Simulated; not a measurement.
# SbFeCu, a composed functional +U: a self-consistent calculation at fixed positions

Program: an electronic-structure code (development build), plane waves with its own PAW datasets. The cell is a known structure type with other elements put in, at an estimated volume. It was generated, and needn't be a real material.

## Input

Lengths are in Å, energies in eV and positions fractional. Keys for the starting density, mixing and convergence are left out.

```yaml
crystal:
  lattice:
    - [0.0, 3.021064, 3.021064]
    - [3.021064, 0.0, 3.021064]
    - [3.021064, 3.021064, 0.0]
  atoms:
    - { symbol: Sb, position: [0.0, 0.0, 0.0] }
    - { symbol: Fe, position: [0.5, 0.5, 0.5] }
    - { symbol: Cu, position: [0.25, 0.25, 0.25] }
kpoints:
  mp_grid: { grid: [5, 5, 5], shift: [0.0, 0.0, 0.0] }
magnetization:
  spin_polarized: false
scf:
  occupations: { method: fermi_dirac, width: 0.1214 }
  lower_state_search: "off"
hamiltonian:
  pseudopotentials: { kind: paw }
  xc: { exchange: rpw86, correlation: lyp }
  hubbard:
    projectors: all-electron-ortho-atomic
    sites:
      - { species: Cu, l: d, u_eff: 4.61 }
      - { species: Fe, l: d, u_eff: 5.28 }
basis:
  ecutwfc: 420
```

## Result

- Free energy: -17685.6974 eV per cell, -5895.2325 eV per atom (its zero depends on the PAW datasets)
- Energy extrapolated to zero smearing: -17685.6687 eV per cell
- Valence electrons: 50
- k-points at the start of the run: 10
- Spin: not polarised

Electrons near each atom are the smooth valence density's integral over a sphere (radii in Å: Sb 1.40, Fe 1.40, Cu 1.40). The spheres may overlap, only waves up to 11 Å⁻¹ are summed, and the values aren't ionic charges.

| Atom | Electrons |
|---|---|
| Sb 1 | 13.30 |
| Fe 2 | 15.29 |
| Cu 3 | 18.88 |

Eigenvalues of the Hubbard occupation matrices (for one spin):

- Fe 2 3d: 0.22 0.22 0.98 0.98 0.98
- Cu 3 3d: 0.98 0.98 0.98 0.99 0.99

Long-wave Fourier components of the smooth valence density, as the integral over the cell of the density times exp(-iG·r), in electrons:

| h k l | d, Å | Re | Im |
|---|---|---|---|
| 0 0 1 | 3.488 | -2.35 | -15.5 |
| 0 1 0 | 3.488 | -2.35 | -15.5 |
| 1 0 0 | 3.488 | -2.35 | -15.5 |
| 1 1 1 | 3.488 | -2.35 | 15.5 |
| 0 1 1 | 3.021 | 5.72 | 0.00 |
| 1 0 1 | 3.021 | 5.72 | 0.00 |
| 1 1 0 | 3.021 | 5.72 | 0.00 |
| 0 1 -1 | 2.136 | 27.3 | 0.00 |
| 1 0 -1 | 2.136 | 27.3 | 0.00 |
| 1 1 2 | 2.136 | 27.3 | 0.00 |
| 1 -1 0 | 2.136 | 27.3 | 0.00 |
| 1 2 1 | 2.136 | 27.3 | 0.00 |
| 2 1 1 | 2.136 | 27.3 | 0.00 |
| 0 1 2 | 1.822 | -2.49 | 10.5 |

This state isn't known to be the ground state. Spin polarisation was switched off, and a magnetic state may lie much lower.
